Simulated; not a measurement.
# V8Cl8O8, r2SCAN: a self-consistent calculation at fixed positions

Program: an electronic-structure code (development build), plane waves with its own PAW datasets. The cell is strained, with displaced atoms. It was generated, and needn't be a real material.

## Input

Lengths are in Å, energies in eV and positions fractional. Keys for the starting density, mixing and convergence are left out.

```yaml
crystal:
  lattice:
    - [7.717771, -0.196959, -0.023881]
    - [-0.171948, 6.600246, -0.02837]
    - [-0.024986, -0.034001, 8.154775]
  atoms:
    - { symbol: V, position: [0.999277, 0.253736, 0.107812], spin: 2.0 }
    - { symbol: V, position: [0.997806, 0.754072, 0.119524], spin: -2.0 }
    - { symbol: V, position: [0.502679, 0.753848, 0.120295], spin: -2.0 }
    - { symbol: V, position: [0.497414, 0.247447, 0.118481], spin: -2.0 }
    - { symbol: V, position: [0.249491, 0.494104, 0.883837], spin: 2.0 }
    - { symbol: V, position: [0.24643, 0.003924, 0.883741], spin: -2.0 }
    - { symbol: V, position: [0.750597, 0.995208, 0.882678], spin: -2.0 }
    - { symbol: V, position: [0.750475, 0.505425, 0.891106], spin: 2.0 }
    - { symbol: Cl, position: [0.999955, 0.011248, 0.334597] }
    - { symbol: Cl, position: [0.005517, 0.499912, 0.32486] }
    - { symbol: Cl, position: [0.493656, 0.507246, 0.331996] }
    - { symbol: Cl, position: [0.496146, 0.001757, 0.332163] }
    - { symbol: Cl, position: [0.254171, 0.251718, 0.66987] }
    - { symbol: Cl, position: [0.248123, 0.73845, 0.668522] }
    - { symbol: Cl, position: [0.748048, 0.753683, 0.682281] }
    - { symbol: Cl, position: [0.752988, 0.260457, 0.678434] }
    - { symbol: O, position: [0.012552, 0.991105, 0.949707] }
    - { symbol: O, position: [0.004186, 0.496876, 0.95859] }
    - { symbol: O, position: [0.504283, 0.491111, 0.955088] }
    - { symbol: O, position: [0.504057, 0.006638, 0.958292] }
    - { symbol: O, position: [0.255162, 0.256263, 0.043833] }
    - { symbol: O, position: [0.252479, 0.754757, 0.047898] }
    - { symbol: O, position: [0.756379, 0.751922, 0.039749] }
    - { symbol: O, position: [0.746627, 0.243436, 0.048362] }
kpoints:
  mp_grid: { grid: [3, 3, 3], shift: [0.0, 0.0, 0.5] }
magnetization:
  spin_polarized: true
scf:
  occupations: { method: gaussian, width: 0.0776 }
hamiltonian:
  pseudopotentials: { kind: paw }
  xc: r2scan
basis:
  ecutwfc: 500
```

## Result

- Free energy: -36584.6799 eV per cell, -1524.3617 eV per atom (its zero depends on the PAW datasets)
- Energy extrapolated to zero smearing: -36584.6799 eV per cell
- Valence electrons: 208
- k-points at the start of the run: 14
- Spin: collinear

Electrons near each atom are the smooth valence density's integral over a sphere (radii in Å: V 1.40, Cl 1.28, O 0.95). The spheres may overlap, only waves up to 11 Å⁻¹ are summed, and the values aren't ionic charges. The spin moments are the program's own, from other spheres that don't overlap.

| Atom | Electrons | Spin moment, μB |
|---|---|---|
| V 1 | 12.34 | 1.53 |
| V 2 | 12.32 | -1.52 |
| V 3 | 12.22 | -1.57 |
| V 4 | 12.43 | -1.51 |
| V 5 | 12.35 | 1.52 |
| V 6 | 12.41 | -1.46 |
| V 7 | 12.37 | -1.55 |
| V 8 | 12.45 | 1.49 |
| Cl 9 | 6.24 | 0.00 |
| Cl 10 | 6.27 | 0.00 |
| Cl 11 | 6.26 | 0.00 |
| Cl 12 | 6.27 | 0.00 |
| Cl 13 | 6.27 | 0.00 |
| Cl 14 | 6.25 | 0.00 |
| Cl 15 | 6.31 | 0.00 |
| Cl 16 | 6.27 | -0.01 |
| O 17 | 5.78 | 0.01 |
| O 18 | 5.78 | -0.01 |
| O 19 | 5.76 | -0.01 |
| O 20 | 5.76 | 0.00 |
| O 21 | 5.78 | 0.01 |
| O 22 | 5.73 | 0.01 |
| O 23 | 5.80 | 0.01 |
| O 24 | 5.76 | 0.01 |

Long-wave Fourier components of the smooth valence density, as its integral over the cell times exp(-iG·r), in electrons:

| h k l | d, Å | Re | Im |
|---|---|---|---|
| 0 0 1 | 8.154 | 91.9 | -0.04 |
| 1 0 0 | 7.710 | 0.14 | -0.73 |
| 0 1 0 | 6.593 | -0.05 | -0.56 |
| 1 0 -1 | 5.620 | 1.13 | 0.25 |
| 1 0 1 | 5.584 | 0.28 | 2.08 |
| 0 1 -1 | 5.149 | -0.24 | -0.46 |
| 1 -1 0 | 5.144 | 1.46 | -0.06 |
| 0 1 1 | 5.106 | 0.54 | -0.90 |
| 1 1 0 | 4.888 | -1.90 | 1.18 |
| 1 -1 1 | 4.355 | 0.91 | 0.51 |
| 1 -1 -1 | 4.346 | 0.99 | -3.39 |
| 1 1 -1 | 4.212 | -1.75 | 0.53 |
| 1 1 1 | 4.173 | -2.26 | 0.27 |
| 0 0 2 | 4.077 | 22.8 | 0.67 |

This state isn't known to be the ground state.
